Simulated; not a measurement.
# Mo2Sb4Cu2, HSE06: a self-consistent calculation at fixed positions

Program: an electronic-structure code (development build), plane waves with its own PAW datasets. The cell is a known structure type with other elements put in, then strained and with its atoms displaced. It was generated, and needn't be a real material.

## Input

Lengths are in Å, energies in eV and positions fractional. Keys for the starting density, mixing and convergence are left out.

```yaml
crystal:
  lattice:
    - [4.084766, 0.041622, -0.0282]
    - [0.041622, 4.109879, 0.01594]
    - [-0.066184, 0.03741, 9.672205]
  atoms:
    - { symbol: Mo, position: [0.226864, 0.208225, 0.276116] }
    - { symbol: Mo, position: [0.710189, 0.755697, 0.746297] }
    - { symbol: Sb, position: [0.261171, 0.181375, 0.649596] }
    - { symbol: Sb, position: [0.716238, 0.736694, 0.352536] }
    - { symbol: Sb, position: [0.770508, 0.210598, 0.515782] }
    - { symbol: Sb, position: [0.219732, 0.710986, 0.49493] }
    - { symbol: Cu, position: [0.73861, 0.274735, 0.999695] }
    - { symbol: Cu, position: [0.29652, 0.751159, 0.009146] }
kpoints:
  mp_grid: { grid: [3, 3, 1], shift: [0, 0, 0] }
magnetization:
  spin_polarized: false
scf:
  occupations: { method: fermi_dirac, width: 0.1407 }
hamiltonian:
  pseudopotentials: { kind: paw }
  xc: hse06
basis:
  ecutwfc: 420
```

## Result

The hybrid ran on the mesh above. Its free energy and density were then corrected to a 5×5×2 mesh, by adding the change that a PBE run showed between the two meshes.

- Free energy: -49098.3905 eV per cell, -6137.2988 eV per atom (its zero depends on the PAW datasets)
- Valence electrons: 126
- k-points at the start of the run: 5
- Spin: not polarised

Electrons near each atom are the smooth valence density's integral over a sphere (radii in Å: Mo 1.40, Sb 1.40, Cu 1.40). The spheres may overlap, only waves up to 11 Å⁻¹ are summed, and the values aren't ionic charges.

| Atom | Electrons |
|---|---|
| Mo 1 | 12.41 |
| Mo 2 | 12.40 |
| Sb 3 | 13.89 |
| Sb 4 | 13.76 |
| Sb 5 | 13.99 |
| Sb 6 | 13.97 |
| Cu 7 | 18.08 |
| Cu 8 | 18.09 |

Long-wave Fourier components of the smooth valence density, as its integral over the cell times exp(-iG·r), in electrons:

| h k l | d, Å | Re | Im |
|---|---|---|---|
| 0 0 1 | 9.671 | -10.4 | 0.21 |
| 0 0 2 | 4.836 | 29.2 | -0.34 |
| 0 1 0 | 4.109 | 4.31 | 1.52 |
| 1 0 0 | 4.084 | -6.57 | 0.31 |
| 0 1 1 | 3.793 | -4.92 | 3.23 |
| 1 0 -1 | 3.781 | -3.56 | 4.15 |
| 0 1 -1 | 3.771 | -4.79 | -1.76 |
| 1 0 1 | 3.744 | -11.3 | -0.28 |
| 0 0 3 | 3.224 | 33.9 | -1.98 |
| 0 1 2 | 3.144 | -19.8 | -4.83 |
| 1 0 -2 | 3.142 | 12.8 | 1.06 |
| 0 1 -2 | 3.119 | 8.68 | 3.86 |
| 1 0 2 | 3.099 | -14.2 | 0.25 |
| 1 1 0 | 2.927 | 14.0 | -11.0 |

This state isn't known to be the ground state.
